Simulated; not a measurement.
# Re2O12Y2Sr4, a composed functional: a self-consistent calculation at fixed positions

Program: an electronic-structure code (development build), plane waves with its own PAW datasets. The cell is strained, with displaced atoms. It was generated, and needn't be a real material.

## Input

Lengths are in Å, energies in eV and positions fractional. Keys for the starting density, mixing and convergence are left out.

```yaml
crystal:
  lattice:
    - [-4.213807, -0.013623, 4.219728]
    - [4.197756, -0.010071, 4.203677]
    - [0.003553, 8.417146, -0.023694]
  atoms:
    - { symbol: Re, position: [0.003798, 0.992962, 0.001394] }
    - { symbol: Re, position: [0.498814, 0.498533, 0.509218] }
    - { symbol: O, position: [0.250252, 0.743175, 0.500419] }
    - { symbol: O, position: [0.751275, 0.250638, 0.999279] }
    - { symbol: O, position: [0.001341, 0.000896, 0.252738] }
    - { symbol: O, position: [0.494697, 0.498119, 0.748667] }
    - { symbol: O, position: [0.262058, 0.755038, 0.000312] }
    - { symbol: O, position: [0.745878, 0.249754, 0.505408] }
    - { symbol: O, position: [0.005417, 0.998924, 0.746263] }
    - { symbol: O, position: [0.507763, 0.493669, 0.251027] }
    - { symbol: O, position: [0.248799, 0.251809, 0.000149] }
    - { symbol: O, position: [0.753969, 0.738682, 0.50706] }
    - { symbol: O, position: [0.252255, 0.251894, 0.503559] }
    - { symbol: O, position: [0.74992, 0.744389, 0.001898] }
    - { symbol: "Y", position: [0.001557, 0.997703, 0.504426] }
    - { symbol: "Y", position: [0.496705, 0.503212, 0.999873] }
    - { symbol: Sr, position: [0.00195, 0.504677, 0.250389] }
    - { symbol: Sr, position: [0.50423, 0.996814, 0.755782] }
    - { symbol: Sr, position: [0.996972, 0.505998, 0.749325] }
    - { symbol: Sr, position: [0.504645, 0.994454, 0.251472] }
kpoints:
  mp_grid: { grid: [3, 3, 2], shift: [0.5, 0.0, 0.5] }
magnetization:
  spin_polarized: false
scf:
  occupations: { method: fermi_dirac, width: 0.0371 }
  lower_state_search: "off"
hamiltonian:
  pseudopotentials: { kind: paw }
  xc: { exchange: r2scan, correlation: pbe }
total_charge: 1
basis:
  ecutwfc: 500
```

## Result

- Free energy: -50549.0263 eV per cell, -2527.4513 eV per atom (its zero depends on the PAW datasets)
- Energy extrapolated to zero smearing: -50548.9996 eV per cell
- Valence electrons: 163
- k-points at the start of the run: 9
- Spin: not polarised

Electrons near each atom are the smooth valence density's integral over a sphere (radii in Å: Re 1.40, O 0.95, Y 1.40, Sr 1.40). The spheres may overlap, only waves up to 11 Å⁻¹ are summed, and the values aren't ionic charges.

| Atom | Electrons |
|---|---|
| Re 1 | 13.30 |
| Re 2 | 13.45 |
| O 3 | 5.69 |
| O 4 | 5.66 |
| O 5 | 5.68 |
| O 6 | 5.72 |
| O 7 | 5.71 |
| O 8 | 5.68 |
| O 9 | 5.70 |
| O 10 | 5.67 |
| O 11 | 5.68 |
| O 12 | 5.69 |
| O 13 | 5.69 |
| O 14 | 5.69 |
| Y 15 | 9.54 |
| Y 16 | 9.59 |
| Sr 17 | 7.89 |
| Sr 18 | 7.89 |
| Sr 19 | 7.90 |
| Sr 20 | 7.88 |

Long-wave Fourier components of the smooth valence density, as its integral over the cell times exp(-iG·r), in electrons:

| h k l | d, Å | Re | Im |
|---|---|---|---|
| 0 0 1 | 8.417 | -0.08 | 1.45 |
| 1 0 0 | 5.963 | -0.40 | -0.28 |
| 0 1 0 | 5.941 | -0.80 | 1.31 |
| 1 0 -1 | 4.876 | 6.09 | 0.26 |
| 0 1 -1 | 4.861 | 7.52 | 1.14 |
| 1 0 1 | 4.855 | 6.34 | -0.72 |
| 0 1 1 | 4.846 | 7.47 | 0.13 |
| 1 1 0 | 4.212 | 31.3 | 0.24 |
| 0 0 2 | 4.208 | 31.2 | -2.53 |
| 1 -1 0 | 4.206 | 31.3 | -1.22 |
| 1 1 -1 | 3.775 | -0.23 | -1.57 |
| 1 -1 -1 | 3.764 | -0.35 | -0.35 |
| 1 -1 1 | 3.761 | -0.38 | 1.10 |
| 1 1 1 | 3.758 | -0.55 | -0.47 |

This state isn't known to be the ground state.
